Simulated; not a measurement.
# P2ZrH2S6, PBE: a self-consistent calculation at fixed positions

Program: an electronic-structure code (development build), plane waves with its own PAW datasets. The cell is a known structure type with other elements put in, then strained and with its atoms displaced. It was generated, and needn't be a real material.

## Input

Lengths are in Å, energies in eV and positions fractional. Keys for the starting density, mixing and convergence are left out.

```yaml
crystal:
  lattice:
    - [6.191231, -0.062778, -0.10797]
    - [-3.149983, 5.490758, -0.035924]
    - [-0.111179, -0.106903, 6.446188]
  atoms:
    - { symbol: P, position: [0.317986, 0.674464, 0.276759] }
    - { symbol: P, position: [0.702971, 0.352365, 0.694656] }
    - { symbol: Zr, position: [0.044355, 0.030517, 0.02243] }
    - { symbol: H, position: [0.343521, 0.662637, 0.564743] }
    - { symbol: H, position: [0.678139, 0.315595, 0.460281] }
    - { symbol: S, position: [0.192986, 0.857114, 0.230656] }
    - { symbol: S, position: [0.168296, 0.343042, 0.19969] }
    - { symbol: S, position: [0.610715, 0.802469, 0.213443] }
    - { symbol: S, position: [0.830047, 0.189097, 0.763599] }
    - { symbol: S, position: [0.822586, 0.659854, 0.771199] }
    - { symbol: S, position: [0.343183, 0.146218, 0.783672] }
kpoints:
  mp_grid: { grid: [4, 4, 3], shift: [0.5, 0.0, 0.5] }
magnetization:
  spin_polarized: false
scf:
  occupations: { method: fermi_dirac }
  lower_state_search: "off"
hamiltonian:
  pseudopotentials: { kind: paw }
  xc: pbe
basis:
  ecutwfc: 420
```

## Result

- Free energy: -11130.2975 eV per cell, -1011.8452 eV per atom (its zero depends on the PAW datasets)
- Energy extrapolated to zero smearing: -11130.2934 eV per cell
- Valence electrons: 60
- k-points at the start of the run: 24
- Spin: not polarised

Electrons near each atom are the smooth valence density's integral over a sphere (radii in Å: P 1.39, Zr 1.40, H 0.66, S 1.32). The spheres may overlap, only waves up to 11 Å⁻¹ are summed, and the values aren't ionic charges.

| Atom | Electrons |
|---|---|
| P 1 | 7.16 |
| P 2 | 6.93 |
| Zr 3 | 10.84 |
| H 4 | 0.55 |
| H 5 | 0.69 |
| S 6 | 6.15 |
| S 7 | 6.10 |
| S 8 | 6.08 |
| S 9 | 6.08 |
| S 10 | 5.90 |
| S 11 | 5.65 |

Long-wave Fourier components of the smooth valence density, as its integral over the cell times exp(-iG·r), in electrons:

| h k l | d, Å | Re | Im |
|---|---|---|---|
| 0 0 1 | 6.441 | 11.6 | -1.03 |
| 0 1 0 | 5.456 | 8.49 | -1.42 |
| 1 -1 0 | 5.431 | 6.39 | -1.05 |
| 1 0 0 | 5.335 | 7.47 | -3.36 |
| 0 1 -1 | 4.234 | -1.61 | -0.01 |
| 1 0 -1 | 4.206 | 22.0 | -4.27 |
| 1 -1 -1 | 4.181 | -0.88 | 1.41 |
| 1 -1 1 | 4.123 | 21.6 | -1.17 |
| 0 1 1 | 4.096 | 20.1 | -2.97 |
| 1 0 1 | 4.017 | -4.13 | -3.08 |
| 0 0 2 | 3.220 | -12.4 | -3.93 |
| 1 -2 0 | 3.165 | 5.35 | -1.66 |
| 1 1 0 | 3.107 | 5.04 | -6.65 |
| 2 -1 0 | 3.094 | 5.40 | -3.23 |

This state isn't known to be the ground state.
